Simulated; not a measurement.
# VN, PBE: a self-consistent calculation at fixed positions

Program: an electronic-structure code (development build), plane waves with its own PAW datasets. The cell matches entry 9008765 of the Crystallography Open Database, at 1.039 times its volume per atom.

## Input

Lengths are in Å, energies in eV and positions fractional. Keys for the starting density, mixing and convergence are left out.

```yaml
crystal:
  lattice:
    - [0.0, 2.090499, 2.090499]
    - [2.090499, 0.0, 2.090499]
    - [2.090499, 2.090499, 0.0]
  atoms:
    - { symbol: V, position: [0.0, 0.0, 0.0] }
    - { symbol: "N", position: [0.5, 0.5, 0.5] }
kpoints:
  mp_grid: { grid: [7, 7, 7], shift: [0.0, 0.0, 0.0] }
magnetization:
  spin_polarized: false
scf:
  occupations: { method: fermi_dirac }
  lower_state_search: "off"
hamiltonian:
  pseudopotentials: { kind: paw }
  xc: pbe
basis:
  ecutwfc: 420
```

## Result

- Free energy: -3298.3473 eV per cell, -1649.1737 eV per atom (its zero depends on the PAW datasets)
- Energy extrapolated to zero smearing: -3298.3186 eV per cell
- Valence electrons: 18
- k-points at the start of the run: 20
- Spin: not polarised

Electrons near each atom are the smooth valence density's integral over a sphere (radii in Å: V 1.40, N 1.02). The spheres may overlap, only waves up to 11 Å⁻¹ are summed, and the values aren't ionic charges.

| Atom | Electrons |
|---|---|
| V 1 | 12.87 |
| N 2 | 5.02 |

Long-wave Fourier components of the smooth valence density, as its integral over the cell times exp(-iG·r), in electrons:

| h k l | d, Å | Re | Im |
|---|---|---|---|
| 0 0 1 | 2.414 | 4.20 | 0.00 |
| 0 1 0 | 2.414 | 4.20 | 0.00 |
| 1 0 0 | 2.414 | 4.20 | 0.00 |
| 1 1 1 | 2.414 | 4.20 | 0.00 |
| 0 1 1 | 2.091 | 8.21 | 0.00 |
| 1 0 1 | 2.091 | 8.21 | 0.00 |
| 1 1 0 | 2.091 | 8.21 | 0.00 |
| 0 1 -1 | 1.478 | 4.61 | 0.00 |
| 1 0 -1 | 1.478 | 4.61 | 0.00 |
| 1 1 2 | 1.478 | 4.61 | 0.00 |
| 1 2 1 | 1.478 | 4.61 | 0.00 |
| 1 -1 0 | 1.478 | 4.61 | 0.00 |
| 2 1 1 | 1.478 | 4.61 | 0.00 |
| 0 1 2 | 1.261 | 2.01 | 0.00 |

This state isn't known to be the ground state.
